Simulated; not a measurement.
# Pb2Rh4Hf2S8, RPBE: a self-consistent calculation at fixed positions

Program: an electronic-structure code (development build), plane waves with its own PAW datasets. The cell is a known structure type with other elements put in, at an estimated volume. It was generated, and needn't be a real material.

## Input

Lengths are in Å, energies in eV and positions fractional. Keys for the starting density, mixing and convergence are left out.

```yaml
crystal:
  lattice:
    - [0.0, 7.8054452, 0.0]
    - [7.34314341, -3.9027231, 0.0]
    - [2.09852853, 0.0, -6.06257175]
  atoms:
    - { symbol: Pb, position: [0.62385, 0.0, 0.75] }
    - { symbol: Pb, position: [0.37615, 0.0, 0.25] }
    - { symbol: Rh, position: [0.62381, 0.4984, 0.76771] }
    - { symbol: Rh, position: [0.12541, 0.5016, 0.73229] }
    - { symbol: Rh, position: [0.37619, 0.5016, 0.23229] }
    - { symbol: Rh, position: [0.87459, 0.4984, 0.26771] }
    - { symbol: Hf, position: [0.1226, 0.0, 0.75] }
    - { symbol: Hf, position: [0.8774, 0.0, 0.25] }
    - { symbol: S, position: [0.2008, 0.1932, 0.9984] }
    - { symbol: S, position: [0.0076, 0.8068, 0.5016] }
    - { symbol: S, position: [0.7992, 0.8068, 0.0016] }
    - { symbol: S, position: [0.9924, 0.1932, 0.4984] }
    - { symbol: S, position: [0.4457, 0.2132, 0.5359] }
    - { symbol: S, position: [0.2325, 0.7868, 0.9641] }
    - { symbol: S, position: [0.5543, 0.7868, 0.4641] }
    - { symbol: S, position: [0.7675, 0.2132, 0.0359] }
kpoints:
  mp_grid: { grid: [3, 3, 3], shift: [0.0, 0.0, 0.0] }
magnetization:
  spin_polarized: false
scf:
  occupations: { method: gaussian, width: 0.1904 }
  lower_state_search: "off"
hamiltonian:
  pseudopotentials: { kind: paw }
  xc: rpbe
basis:
  ecutwfc: 420
```

## Result

- Free energy: -88195.7260 eV per cell, -5512.2329 eV per atom (its zero depends on the PAW datasets)
- Energy extrapolated to zero smearing: -88195.4650 eV per cell
- Valence electrons: 196
- k-points at the start of the run: 10
- Spin: not polarised

Electrons near each atom are the smooth valence density's integral over a sphere (radii in Å: Pb 1.40, Rh 1.40, Hf 1.40, S 1.32). The spheres may overlap, only waves up to 11 Å⁻¹ are summed, and the values aren't ionic charges.

| Atom | Electrons |
|---|---|
| Pb 1 | 11.98 |
| Pb 2 | 11.98 |
| Rh 3 | 15.66 |
| Rh 4 | 15.66 |
| Rh 5 | 15.66 |
| Rh 6 | 15.66 |
| Hf 7 | 24.25 |
| Hf 8 | 24.25 |
| S 9 | 5.45 |
| S 10 | 5.45 |
| S 11 | 5.45 |
| S 12 | 5.45 |
| S 13 | 5.36 |
| S 14 | 5.36 |
| S 15 | 5.36 |
| S 16 | 5.36 |

Long-wave Fourier components of the smooth valence density, as its integral over the cell times exp(-iG·r), in electrons:

| h k l | d, Å | Re | Im |
|---|---|---|---|
| 0 1 0 | 6.939 | 21.7 | 0.00 |
| 1 0 0 | 6.803 | 21.3 | 0.00 |
| 1 -1 0 | 6.803 | 21.3 | 0.00 |
| 1 0 1 | 4.936 | 16.9 | 0.00 |
| 1 -1 -1 | 4.936 | -16.9 | 0.00 |
| 1 0 -1 | 4.204 | -19.2 | 0.00 |
| 1 -1 1 | 4.204 | 19.2 | 0.00 |
| 1 -2 0 | 3.980 | 16.5 | 0.00 |
| 1 1 0 | 3.980 | 16.5 | 0.00 |
| 2 -1 0 | 3.903 | -1.50 | 0.00 |
| 1 1 1 | 3.863 | 19.4 | 0.00 |
| 1 -2 -1 | 3.863 | -19.4 | 0.00 |
| 0 2 0 | 3.470 | 81.2 | 0.00 |
| 2 0 0 | 3.402 | 1.49 | 0.00 |

This state isn't known to be the ground state.
